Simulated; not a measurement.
# O, PBE: a self-consistent calculation at fixed positions

Program: an electronic-structure code (development build), plane waves with its own PAW datasets. The system is an isolated atom, molecule or cluster in a periodic box.

## Input

Lengths are in Å, energies in eV and positions fractional. Keys for the starting density, mixing and convergence are left out.

```yaml
crystal:
  lattice:
    - [9.044161, 0.0, 0.0]
    - [0.0, 10.012345, 0.0]
    - [0.0, 0.0, 11.898003]
  atoms:
    - { symbol: O, position: [0.463601, 0.732838, 0.632092] }
kpoints:
  mp_grid: { grid: [1, 1, 1], shift: [0.0, 0.0, 0.0] }
magnetization:
  spin_polarized: false
scf:
  occupations: { method: cold, width: 0.038 }
  lower_state_search: "off"
hamiltonian:
  pseudopotentials: { kind: paw }
  xc: pbe
basis:
  ecutwfc: 420
```

## Result

- Free energy: -559.9852 eV per cell, -559.9852 eV per atom (its zero depends on the PAW datasets)
- Energy extrapolated to zero smearing: -559.9759 eV per cell
- Valence electrons: 6
- k-points at the start of the run: 1
- Spin: not polarised

Electrons near each atom are the smooth valence density's integral over a sphere (radii in Å: O 0.95). The spheres may overlap, only waves up to 11 Å⁻¹ are summed, and the values aren't ionic charges.

| Atom | Electrons |
|---|---|
| O 1 | 5.00 |

Long-wave Fourier components of the smooth valence density, as its integral over the cell times exp(-iG·r), in electrons:

| h k l | d, Å | Re | Im |
|---|---|---|---|
| 0 0 1 | 11.898 | -3.95 | 4.32 |
| 0 1 0 | 10.012 | -0.62 | 5.76 |
| 1 0 0 | 9.044 | -5.60 | -1.30 |
| 0 1 1 | 7.661 | -3.73 | -4.24 |
| 0 1 -1 | 7.661 | 4.55 | -3.34 |
| 1 0 1 | 7.200 | 4.62 | -3.17 |
| 1 0 -1 | 7.200 | 2.75 | 4.88 |
| 1 1 0 | 6.711 | 1.83 | -5.24 |
| 1 -1 0 | 6.711 | -0.67 | 5.51 |
| 0 0 2 | 5.949 | -0.48 | -5.41 |
| 1 1 1 | 5.846 | 2.56 | 4.77 |
| 1 1 -1 | 5.846 | -4.98 | 2.13 |
| 1 -1 1 | 5.846 | -3.53 | -4.11 |
| 1 -1 -1 | 5.846 | 4.41 | -3.15 |

This state isn't known to be the ground state.
